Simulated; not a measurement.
# Sn2Pr2Au2, LDA: a self-consistent calculation at fixed positions

Program: an electronic-structure code (development build), plane waves with its own PAW datasets. The cell is a known structure type with other elements put in, then strained and with its atoms displaced. It was generated, and needn't be a real material.

## Input

Lengths are in Å, energies in eV and positions fractional. Keys for the starting density, mixing and convergence are left out.

```yaml
crystal:
  lattice:
    - [4.666518, -0.008352, 0.001624]
    - [-2.340492, 4.052144, -0.023915]
    - [0.002639, -0.043353, 7.572845]
  atoms:
    - { symbol: Sn, position: [0.32588, 0.664531, 0.29256] }
    - { symbol: Sn, position: [0.674785, 0.341258, 0.795432] }
    - { symbol: Pr, position: [0.013677, 0.011038, 0.984307] }
    - { symbol: Pr, position: [0.998519, 0.00142, 0.495046] }
    - { symbol: Au, position: [0.33235, 0.667113, 0.704125] }
    - { symbol: Au, position: [0.679009, 0.335434, 0.199675] }
kpoints:
  mp_grid: { grid: [5, 5, 3], shift: [0.5, 0.5, 0.0] }
magnetization:
  spin_polarized: false
scf:
  occupations: { method: fermi_dirac }
  lower_state_search: "off"
hamiltonian:
  pseudopotentials: { kind: paw }
  xc: lda
basis:
  ecutwfc: 420
```

## Result

- Free energy: -50996.7840 eV per cell, -8499.4640 eV per atom (its zero depends on the PAW datasets)
- Energy extrapolated to zero smearing: -50996.2794 eV per cell
- Valence electrons: 92
- k-points at the start of the run: 38
- Spin: not polarised

Electrons near each atom are the smooth valence density's integral over a sphere (radii in Å: Sn 1.40, Pr 1.40, Au 1.40). The spheres may overlap, only waves up to 11 Å⁻¹ are summed, and the values aren't ionic charges.

| Atom | Electrons |
|---|---|
| Sn 1 | 12.45 |
| Sn 2 | 12.49 |
| Pr 3 | 10.47 |
| Pr 4 | 10.46 |
| Au 5 | 17.95 |
| Au 6 | 17.94 |

Long-wave Fourier components of the smooth valence density, as the integral over the cell of the density times exp(-iG·r), in electrons:

| h k l | d, Å | Re | Im |
|---|---|---|---|
| 0 0 1 | 7.572 | 0.64 | 0.83 |
| 1 -1 0 | 4.049 | -10.1 | 0.27 |
| 0 1 0 | 4.048 | -9.54 | -0.31 |
| 1 0 0 | 4.037 | -6.95 | -0.11 |
| 0 0 2 | 3.786 | -24.8 | -3.59 |
| 0 1 -1 | 3.587 | 6.30 | -12.1 |
| 1 -1 1 | 3.580 | -6.63 | -10.1 |
| 1 0 -1 | 3.570 | -6.72 | 11.3 |
| 1 -1 -1 | 3.561 | 5.77 | -12.7 |
| 1 0 1 | 3.555 | 6.64 | 10.6 |
| 0 1 1 | 3.553 | -7.15 | -11.3 |
| 0 1 -2 | 2.781 | 25.9 | -4.28 |
| 1 -1 2 | 2.774 | 26.0 | 3.16 |
| 1 0 -2 | 2.769 | 23.4 | -3.53 |

This state isn't known to be the ground state. Spin polarisation was switched off, and a magnetic state may lie much lower.
